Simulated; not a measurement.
# Cs2HoCl6Na, r2SCAN: a self-consistent calculation at fixed positions

Program: an electronic-structure code (development build), plane waves with its own PAW datasets. The cell is a known structure type with other elements put in, then strained and with its atoms displaced. It was generated, and needn't be a real material.

## Input

Lengths are in Å, energies in eV and positions fractional. Keys for the starting density, mixing and convergence are left out.

```yaml
crystal:
  lattice:
    - [0.012627, 5.383235, 5.383179]
    - [5.358698, 0.01842, 5.377387]
    - [5.378613, 5.397357, -0.001495]
  atoms:
    - { symbol: Cs, position: [0.250287, 0.239523, 0.230021] }
    - { symbol: Cs, position: [0.733614, 0.822003, 0.741363] }
    - { symbol: Ho, position: [0.009362, 0.967391, 0.001201], spin: 4.0 }
    - { symbol: Cl, position: [0.774447, 0.275281, 0.241296] }
    - { symbol: Cl, position: [0.24013, 0.784038, 0.257198] }
    - { symbol: Cl, position: [0.27539, 0.752869, 0.728672] }
    - { symbol: Cl, position: [0.811964, 0.269769, 0.7176] }
    - { symbol: Cl, position: [0.283832, 0.201668, 0.704701] }
    - { symbol: Cl, position: [0.768096, 0.742708, 0.180952] }
    - { symbol: Na, position: [0.453697, 0.527828, 0.534539] }
kpoints:
  mp_grid: { grid: [3, 3, 3], shift: [0.0, 0.5, 0.0] }
magnetization:
  spin_polarized: true
scf:
  occupations: { method: fermi_dirac }
hamiltonian:
  pseudopotentials: { kind: paw }
  xc: r2scan
basis:
  ecutwfc: 500
```

## Result

- Free energy: -30716.8572 eV per cell, -3071.6857 eV per atom (its zero depends on the PAW datasets)
- Energy extrapolated to zero smearing: -30716.8571 eV per cell
- Valence electrons: 90
- k-points at the start of the run: 14
- Spin: collinear
- Total spin moment of the cell: about 4.0 μB

Electrons near each atom are the smooth valence density's integral over a sphere (radii in Å: Cs 1.40, Ho 1.40, Cl 1.28, Na 1.40). The spheres may overlap, only waves up to 11 Å⁻¹ are summed, and the values aren't ionic charges. The spin moments are the program's own, from other spheres that don't overlap.

| Atom | Electrons | Spin moment, μB |
|---|---|---|
| Cs 1 | 6.68 | 0.00 |
| Cs 2 | 6.69 | 0.00 |
| Ho 3 | 18.65 | 3.94 |
| Cl 4 | 6.21 | 0.00 |
| Cl 5 | 6.26 | 0.00 |
| Cl 6 | 6.31 | 0.00 |
| Cl 7 | 6.24 | 0.00 |
| Cl 8 | 6.25 | 0.01 |
| Cl 9 | 6.27 | 0.00 |
| Na 10 | 8.42 | 0.00 |

Long-wave Fourier components of the smooth valence density, as its integral over the cell times exp(-iG·r), in electrons:

| h k l | d, Å | Re | Im |
|---|---|---|---|
| 0 0 1 | 6.220 | 9.63 | 1.84 |
| 1 1 1 | 6.218 | 6.23 | 3.40 |
| 1 0 0 | 6.198 | 11.8 | -3.72 |
| 0 1 0 | 6.189 | 14.4 | 4.55 |
| 1 1 0 | 5.381 | 23.7 | -1.51 |
| 1 0 1 | 5.381 | 24.5 | 0.23 |
| 0 1 1 | 5.362 | 22.5 | 6.43 |
| 1 1 2 | 3.810 | 19.0 | 8.41 |
| 2 1 1 | 3.807 | 22.4 | 1.50 |
| 0 1 -1 | 3.803 | 21.5 | 3.41 |
| 1 0 -1 | 3.801 | 21.7 | 7.26 |
| 1 2 1 | 3.796 | 20.4 | -5.08 |
| 1 -1 0 | 3.787 | 19.7 | -1.17 |
| 2 1 2 | 3.249 | 5.61 | 1.57 |

This state isn't known to be the ground state. An open f shell has many self-consistent states, and a run often ends in a higher one.
